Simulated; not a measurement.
# Li4Se8Ga4, r2SCAN: a self-consistent calculation at fixed positions

Program: an electronic-structure code (development build), plane waves with its own PAW datasets. The cell matches entry 1531591 of the Crystallography Open Database, at 1.013 times its volume per atom.

## Input

Lengths are in Å, energies in eV and positions fractional. Keys for the starting density, mixing and convergence are left out.

```yaml
crystal:
  lattice:
    - [6.862111, 0.0, 0.0]
    - [0.0, 8.273304, 0.0]
    - [0.0, 0.0, 6.563802]
  atoms:
    - { symbol: Li, position: [0.41, 0.878, 0.118] }
    - { symbol: Li, position: [0.59, 0.122, 0.618] }
    - { symbol: Li, position: [0.09, 0.378, 0.618] }
    - { symbol: Li, position: [0.91, 0.622, 0.118] }
    - { symbol: Se, position: [0.9064, 0.6348, 0.5064] }
    - { symbol: Se, position: [0.0936, 0.3652, 0.0064] }
    - { symbol: Se, position: [0.5936, 0.1348, 0.0064] }
    - { symbol: Se, position: [0.4064, 0.8652, 0.5064] }
    - { symbol: Se, position: [0.0661, 0.8814, 0.9907] }
    - { symbol: Se, position: [0.9339, 0.1186, 0.4907] }
    - { symbol: Se, position: [0.4339, 0.3814, 0.4907] }
    - { symbol: Se, position: [0.5661, 0.6186, 0.9907] }
    - { symbol: Ga, position: [0.073, 0.8741, 0.6229] }
    - { symbol: Ga, position: [0.927, 0.1259, 0.1229] }
    - { symbol: Ga, position: [0.427, 0.3741, 0.1229] }
    - { symbol: Ga, position: [0.573, 0.6259, 0.6229] }
kpoints:
  mp_grid: { grid: [3, 2, 3], shift: [0.5, 0.5, 0.0] }
magnetization:
  spin_polarized: false
scf:
  occupations: { method: gaussian, width: 0.2034 }
  lower_state_search: "off"
hamiltonian:
  pseudopotentials: { kind: paw }
  xc: r2scan
basis:
  ecutwfc: 500
```

## Result

- Free energy: -59823.5405 eV per cell, -3738.9713 eV per atom (its zero depends on the PAW datasets)
- Energy extrapolated to zero smearing: -59823.5405 eV per cell
- Valence electrons: 192
- k-points at the start of the run: 4
- Spin: not polarised

Electrons near each atom are the smooth valence density's integral over a sphere (radii in Å: Li 1.40, Se 1.40, Ga 1.40). The spheres may overlap, only waves up to 11 Å⁻¹ are summed, and the values aren't ionic charges.

| Atom | Electrons |
|---|---|
| Li 1 | 2.77 |
| Li 2 | 2.77 |
| Li 3 | 2.77 |
| Li 4 | 2.77 |
| Se 5 | 15.14 |
| Se 6 | 15.14 |
| Se 7 | 15.14 |
| Se 8 | 15.14 |
| Se 9 | 15.14 |
| Se 10 | 15.14 |
| Se 11 | 15.14 |
| Se 12 | 15.14 |
| Ga 13 | 12.11 |
| Ga 14 | 12.11 |
| Ga 15 | 12.11 |
| Ga 16 | 12.11 |

Long-wave Fourier components of the smooth valence density, as its integral over the cell times exp(-iG·r), in electrons:

| h k l | d, Å | Re | Im |
|---|---|---|---|
| 1 1 0 | 5.282 | 29.1 | 0.00 |
| 1 -1 0 | 5.282 | 29.1 | 0.00 |
| 0 1 1 | 5.142 | -21.4 | -21.7 |
| 0 1 -1 | 5.142 | 21.4 | -21.7 |
| 0 2 0 | 4.137 | -2.35 | 0.00 |
| 1 1 1 | 4.115 | 8.46 | 10.4 |
| 1 1 -1 | 4.115 | -8.46 | 10.4 |
| 1 -1 1 | 4.115 | 8.46 | 10.4 |
| 1 -1 -1 | 4.115 | -8.46 | 10.4 |
| 1 2 0 | 3.543 | 67.5 | 0.00 |
| 1 -2 0 | 3.543 | -67.5 | 0.00 |
| 2 0 0 | 3.431 | 76.9 | 0.00 |
| 0 0 2 | 3.282 | 93.7 | -43.7 |
| 2 1 0 | 3.169 | 7.17 | 0.00 |

This state isn't known to be the ground state.
